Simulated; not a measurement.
# S2SrTi2, r2SCAN +U: a self-consistent calculation at fixed positions

Program: an electronic-structure code (development build), plane waves with its own PAW datasets. The cell is a known structure type with other elements put in, at an estimated volume. It was generated, and needn't be a real material.

## Input

Lengths are in Å, energies in eV and positions fractional. Keys for the starting density, mixing and convergence are left out.

```yaml
crystal:
  lattice:
    - [0.0, 3.77879471, 0.0]
    - [3.77879471, 0.0, 0.0]
    - [1.88939686, 1.88939686, -6.39384715]
  atoms:
    - { symbol: S, position: [0.36, 0.36, 0.28] }
    - { symbol: S, position: [0.64, 0.64, 0.72] }
    - { symbol: Sr, position: [0.0, 0.0, 0.0] }
    - { symbol: Ti, position: [0.75, 0.25, 0.5] }
    - { symbol: Ti, position: [0.25, 0.75, 0.5] }
kpoints:
  mp_grid: { grid: [5, 5, 3], shift: [0.0, 0.0, 0.0] }
magnetization:
  spin_polarized: true
scf:
  occupations: { method: fermi_dirac, width: 0.0181 }
hamiltonian:
  pseudopotentials: { kind: paw }
  xc: r2scan
  hubbard:
    projectors: all-electron-ortho-atomic
    sites: [{ species: Ti, l: d, u_eff: 2.82 }]
basis:
  ecutwfc: 500
```

## Result

- Free energy: -10376.5898 eV per cell, -2075.3180 eV per atom (its zero depends on the PAW datasets)
- Energy extrapolated to zero smearing: -10376.5888 eV per cell
- Valence electrons: 46
- k-points at the start of the run: 38 (the crystal's symmetry wasn't imposed)
- Spin: collinear
- Total spin moment of the cell: about 0.0 μB

Electrons near each atom are the smooth valence density's integral over a sphere (radii in Å: S 1.32, Sr 1.40, Ti 1.40). The spheres may overlap, only waves up to 11 Å⁻¹ are summed, and the values aren't ionic charges. The spin moments are the program's own, from other spheres that don't overlap.

| Atom | Electrons | Spin moment, μB |
|---|---|---|
| S 1 | 5.75 | 0.00 |
| S 2 | 5.75 | 0.00 |
| Sr 3 | 8.04 | 0.01 |
| Ti 4 | 11.53 | -1.05 |
| Ti 5 | 11.53 | 1.07 |

Long-wave Fourier components of the smooth valence density, as its integral over the cell times exp(-iG·r), in electrons:

| h k l | d, Å | Re | Im |
|---|---|---|---|
| 0 0 1 | 6.394 | -15.1 | 0.00 |
| 0 1 0 | 3.624 | 1.18 | 0.00 |
| 1 0 0 | 3.624 | 1.18 | 0.00 |
| 0 1 1 | 3.624 | 1.18 | 0.00 |
| 1 0 1 | 3.624 | 1.18 | 0.00 |
| 0 0 2 | 3.197 | 14.9 | 0.00 |
| 0 1 -1 | 2.828 | 8.40 | 0.00 |
| 1 0 -1 | 2.828 | 8.40 | 0.00 |
| 0 1 2 | 2.828 | 8.40 | 0.00 |
| 1 0 2 | 2.828 | 8.40 | 0.00 |
| 1 -1 0 | 2.672 | -5.02 | 0.00 |
| 1 1 1 | 2.672 | -5.01 | 0.00 |
| 1 1 0 | 2.465 | 15.4 | 0.00 |
| 1 -1 1 | 2.465 | 15.3 | 0.00 |

This state isn't known to be the ground state.
